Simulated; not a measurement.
# La4Ti4O12, PBE +U: a self-consistent calculation at fixed positions

Program: an electronic-structure code (development build), plane waves with its own PAW datasets. The cell is a known structure type with other elements put in, at an estimated volume. It was generated, and needn't be a real material.

## Input

Lengths are in Å, energies in eV and positions fractional. Keys for the starting density, mixing and convergence are left out.

```yaml
crystal:
  lattice:
    - [0.0, 3.07625036, 8.67254545]
    - [5.3282249, 0.0, 0.0]
    - [0.0, -3.07624937, 4.33627272]
  atoms:
    - { symbol: La, position: [0.25, 0.0, 0.25] }
    - { symbol: La, position: [0.75, 0.5, 0.25] }
    - { symbol: La, position: [0.25, 0.5, 0.75] }
    - { symbol: La, position: [0.75, 0.0, 0.75] }
    - { symbol: Ti, position: [0.0, 0.0, 0.0] }
    - { symbol: Ti, position: [0.5, 0.5, 0.0] }
    - { symbol: Ti, position: [0.0, 0.5, 0.5] }
    - { symbol: Ti, position: [0.5, 0.0, 0.5] }
    - { symbol: O, position: [0.25, 0.5281, 0.25] }
    - { symbol: O, position: [0.75, 0.0281, 0.25] }
    - { symbol: O, position: [0.01405, 0.23595, 0.7219] }
    - { symbol: O, position: [0.51405, 0.73595, 0.7219] }
    - { symbol: O, position: [0.48595, 0.23595, 0.7781] }
    - { symbol: O, position: [0.98595, 0.73595, 0.7781] }
    - { symbol: O, position: [0.25, 0.9719, 0.75] }
    - { symbol: O, position: [0.75, 0.4719, 0.75] }
    - { symbol: O, position: [0.48595, 0.26405, 0.2781] }
    - { symbol: O, position: [0.98595, 0.76405, 0.2781] }
    - { symbol: O, position: [0.01405, 0.26405, 0.2219] }
    - { symbol: O, position: [0.51405, 0.76405, 0.2219] }
kpoints:
  mp_grid: { grid: [3, 4, 4], shift: [0.5, 0.0, 0.5] }
magnetization:
  spin_polarized: true
scf:
  occupations: { method: fermi_dirac, width: 0.0724 }
hamiltonian:
  pseudopotentials: { kind: paw }
  xc: pbe
  hubbard:
    projectors: all-electron-ortho-atomic
    sites: [{ species: Ti, l: d, u_eff: 2.09 }]
basis:
  ecutwfc: 420
```

## Result

- Free energy: -41830.7366 eV per cell, -2091.5368 eV per atom (its zero depends on the PAW datasets)
- Energy extrapolated to zero smearing: -41830.6688 eV per cell
- Valence electrons: 164
- k-points at the start of the run: 18
- Spin: collinear
- Total spin moment of the cell: about 0.3 μB

Electrons near each atom are the smooth valence density's integral over a sphere (radii in Å: La 1.40, Ti 1.40, O 0.95). The spheres may overlap, only waves up to 11 Å⁻¹ are summed, and the values aren't ionic charges. The spin moments are the program's own, from other spheres that don't overlap.

| Atom | Electrons | Spin moment, μB |
|---|---|---|
| La 1 | 8.33 | 0.01 |
| La 2 | 8.33 | 0.01 |
| La 3 | 8.33 | 0.01 |
| La 4 | 8.33 | 0.01 |
| Ti 5 | 12.98 | 0.03 |
| Ti 6 | 12.98 | 0.03 |
| Ti 7 | 12.98 | 0.03 |
| Ti 8 | 12.98 | 0.03 |
| O 9 | 5.85 | 0.00 |
| O 10 | 5.85 | 0.00 |
| O 11 | 5.85 | 0.00 |
| O 12 | 5.85 | 0.00 |
| O 13 | 5.85 | 0.00 |
| O 14 | 5.85 | 0.00 |
| O 15 | 5.85 | 0.00 |
| O 16 | 5.85 | 0.00 |
| O 17 | 5.85 | 0.00 |
| O 18 | 5.85 | 0.00 |
| O 19 | 5.85 | 0.00 |
| O 20 | 5.85 | 0.00 |

Long-wave Fourier components of the smooth valence density, as the integral over the cell of the density times exp(-iG·r), in electrons:

| h k l | d, Å | Re | Im |
|---|---|---|---|
| 1 1 1 | 3.764 | 31.2 | 0.00 |
| 1 -1 1 | 3.764 | 31.2 | 0.00 |
| 2 0 0 | 3.764 | 31.2 | 0.00 |
| 0 2 0 | 2.664 | 22.3 | 0.00 |
| 1 1 -1 | 2.664 | 22.3 | 0.00 |
| 1 -1 -1 | 2.664 | 22.3 | 0.00 |
| 3 1 1 | 2.658 | 23.2 | 0.00 |
| 3 -1 1 | 2.658 | 23.2 | 0.00 |
| 2 0 2 | 2.658 | 23.2 | 0.00 |
| 2 2 1 | 2.270 | 10.0 | 0.00 |
| 2 -2 1 | 2.270 | -10.0 | 0.00 |
| 3 1 0 | 2.270 | -10.0 | 0.00 |
| 3 -1 0 | 2.270 | 10.0 | 0.00 |
| 1 1 2 | 2.270 | -10.0 | 0.00 |

This state isn't known to be the ground state.
